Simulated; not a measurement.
# Sc4Co12B8, r2SCAN: a self-consistent calculation at fixed positions

Program: an electronic-structure code (development build), plane waves with its own PAW datasets. The cell is disordered. It was generated, and needn't be a real material.

## Input

Lengths are in Å, energies in eV and positions fractional. Keys for the starting density, mixing and convergence are left out.

```yaml
crystal:
  lattice:
    - [6.789671, -0.417936, -0.243775]
    - [-0.083901, 6.393765, 0.688895]
    - [-0.874195, 0.968152, 5.937926]
  atoms:
    - { symbol: Sc, position: [0.523842, 0.303897, 0.098625] }
    - { symbol: Sc, position: [0.917179, 0.821662, 0.393404] }
    - { symbol: Sc, position: [0.584368, 0.36816, 0.534391] }
    - { symbol: Sc, position: [0.421685, 0.719044, 0.863802] }
    - { symbol: Co, position: [0.907981, 0.296708, 0.80475] }
    - { symbol: Co, position: [0.245982, 0.656818, 0.467355] }
    - { symbol: Co, position: [0.2243, 0.395753, 0.789819] }
    - { symbol: Co, position: [0.64275, 0.00637, 0.484205] }
    - { symbol: Co, position: [0.737153, 0.569313, 0.828843] }
    - { symbol: Co, position: [0.300755, 0.97178, 0.21768] }
    - { symbol: Co, position: [0.857661, 0.946556, 0.956191] }
    - { symbol: Co, position: [0.168105, 0.996676, 0.852025] }
    - { symbol: Co, position: [0.964138, 0.477361, 0.245541] }
    - { symbol: Co, position: [0.993533, 0.165247, 0.51328] }
    - { symbol: Co, position: [0.596518, 0.921842, 0.14056] }
    - { symbol: Co, position: [0.329588, 0.047619, 0.553289] }
    - { symbol: B, position: [0.531505, 0.722206, 0.443622] }
    - { symbol: B, position: [0.733167, 0.669651, 0.112037] }
    - { symbol: B, position: [0.392044, 0.592512, 0.238616] }
    - { symbol: B, position: [0.087501, 0.703313, 0.753092] }
    - { symbol: B, position: [0.165546, 0.549484, 0.035245] }
    - { symbol: B, position: [0.246165, 0.34611, 0.485722] }
    - { symbol: B, position: [0.496649, 0.112852, 0.832429] }
    - { symbol: B, position: [0.090106, 0.764226, 0.124587] }
kpoints:
  mp_grid: { grid: [3, 3, 3], shift: [0.0, 0.0, 0.0] }
magnetization:
  spin_polarized: false
scf:
  occupations: { method: fermi_dirac }
  lower_state_search: "off"
hamiltonian:
  pseudopotentials: { kind: paw }
  xc: r2scan
basis:
  ecutwfc: 500
```

## Result

- Free energy: -71382.4240 eV per cell, -2974.2677 eV per atom (its zero depends on the PAW datasets)
- Energy extrapolated to zero smearing: -71382.0325 eV per cell
- Valence electrons: 272
- k-points at the start of the run: 14
- Spin: not polarised

Electrons near each atom are the smooth valence density's integral over a sphere (radii in Å: Sc 1.40, Co 1.39, B 1.15). The spheres may overlap, only waves up to 11 Å⁻¹ are summed, and the values aren't ionic charges.

| Atom | Electrons |
|---|---|
| Sc 1 | 10.04 |
| Sc 2 | 10.22 |
| Sc 3 | 10.30 |
| Sc 4 | 10.45 |
| Co 5 | 16.94 |
| Co 6 | 17.92 |
| Co 7 | 17.46 |
| Co 8 | 17.19 |
| Co 9 | 17.04 |
| Co 10 | 17.48 |
| Co 11 | 17.27 |
| Co 12 | 17.60 |
| Co 13 | 17.39 |
| Co 14 | 17.20 |
| Co 15 | 17.92 |
| Co 16 | 17.64 |
| B 17 | 3.24 |
| B 18 | 3.18 |
| B 19 | 3.23 |
| B 20 | 2.98 |
| B 21 | 3.31 |
| B 22 | 3.20 |
| B 23 | 2.98 |
| B 24 | 3.40 |

Long-wave Fourier components of the smooth valence density, as its integral over the cell times exp(-iG·r), in electrons:

| h k l | d, Å | Re | Im |
|---|---|---|---|
| 1 0 0 | 6.682 | 8.89 | -11.4 |
| 0 1 0 | 6.199 | 29.7 | -0.31 |
| 0 0 1 | 5.773 | -6.71 | 14.1 |
| 0 1 1 | 4.894 | 18.9 | -2.10 |
| 1 0 -1 | 4.802 | -2.01 | 3.86 |
| 1 -1 0 | 4.613 | -17.0 | 8.98 |
| 1 1 0 | 4.479 | -14.1 | -20.2 |
| 1 -1 -1 | 4.316 | 25.0 | -36.5 |
| 1 0 1 | 4.034 | 7.01 | 32.1 |
| 0 1 -1 | 3.771 | -29.1 | 26.6 |
| 1 1 1 | 3.661 | 14.7 | 13.1 |
| 1 1 -1 | 3.428 | -25.2 | -24.8 |
| 2 0 0 | 3.341 | -15.9 | 7.20 |
| 1 -1 1 | 3.157 | 10.9 | 22.5 |

This state isn't known to be the ground state.
